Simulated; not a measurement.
# Na4Mg2Pb2, PBEsol with spin-orbit coupling: a self-consistent calculation at fixed positions

Program: an electronic-structure code (development build), plane waves with its own PAW datasets. The cell matches entry 4338303 of the Crystallography Open Database, at 0.989 times its volume per atom.

## Input

Lengths are in Å, energies in eV and positions fractional. Keys for the starting density, mixing and convergence are left out.

```yaml
crystal:
  lattice:
    - [5.090997, 0.0, 0.0]
    - [-2.545499, 4.408933, 0.0]
    - [0.0, 0.0, 10.133177]
  atoms:
    - { symbol: Na, position: [0.3333, 0.6667, 0.5808] }
    - { symbol: Na, position: [0.6666, 0.3333, 0.0808] }
    - { symbol: Na, position: [0.3333, 0.6667, 0.9192] }
    - { symbol: Na, position: [0.6667, 0.3334, 0.4192] }
    - { symbol: Mg, position: [0.0, 0.0, 0.25] }
    - { symbol: Mg, position: [0.0, 0.0, 0.75] }
    - { symbol: Pb, position: [0.3333, 0.6667, 0.25] }
    - { symbol: Pb, position: [0.6666, 0.3333, 0.75] }
kpoints:
  mp_grid: { grid: [4, 4, 2], shift: [0.0, 0.0, 0.5] }
magnetization:
  noncollinear: true
  spin_orbit: true
scf:
  occupations: { method: fermi_dirac }
hamiltonian:
  pseudopotentials: { kind: paw_fr }
  xc: pbesol
basis:
  ecutwfc: 420
```

## Result

- Free energy: -33314.4431 eV per cell, -4164.3054 eV per atom (its zero depends on the PAW datasets)
- Energy extrapolated to zero smearing: -33314.4161 eV per cell
- Valence electrons: 84
- k-points at the start of the run: 16
- Spin: spinor wavefunctions, with every site's spin moment under 0.01 μB

Electrons near each atom are the smooth valence density's integral over a sphere (radii in Å: Na 1.40, Mg 1.40, Pb 1.40). The spheres may overlap, only waves up to 11 Å⁻¹ are summed, and the values aren't ionic charges.

| Atom | Electrons |
|---|---|
| Na 1 | 8.25 |
| Na 2 | 8.25 |
| Na 3 | 8.25 |
| Na 4 | 8.25 |
| Mg 5 | 8.83 |
| Mg 6 | 8.83 |
| Pb 7 | 12.20 |
| Pb 8 | 12.20 |

Long-wave Fourier components of the smooth valence density, as its integral over the cell times exp(-iG·r), in electrons:

| h k l | d, Å | Re | Im |
|---|---|---|---|
| 0 0 2 | 5.067 | -22.8 | 0.00 |
| 1 -1 0 | 4.409 | -9.12 | -0.01 |
| 0 1 0 | 4.409 | -9.12 | 0.00 |
| 1 0 0 | 4.409 | -9.12 | -0.01 |
| 1 -1 1 | 4.043 | 4.55 | 0.00 |
| 1 -1 -1 | 4.043 | -4.55 | 0.00 |
| 0 1 1 | 4.043 | 4.55 | 0.00 |
| 0 1 -1 | 4.043 | -4.55 | 0.00 |
| 1 0 1 | 4.043 | -4.55 | -0.01 |
| 1 0 -1 | 4.043 | 4.54 | 0.00 |
| 1 -1 2 | 3.326 | -13.7 | 0.00 |
| 1 -1 -2 | 3.326 | -13.7 | 0.00 |
| 0 1 2 | 3.326 | -13.7 | 0.00 |
| 0 1 -2 | 3.326 | -13.7 | 0.00 |

This state isn't known to be the ground state.
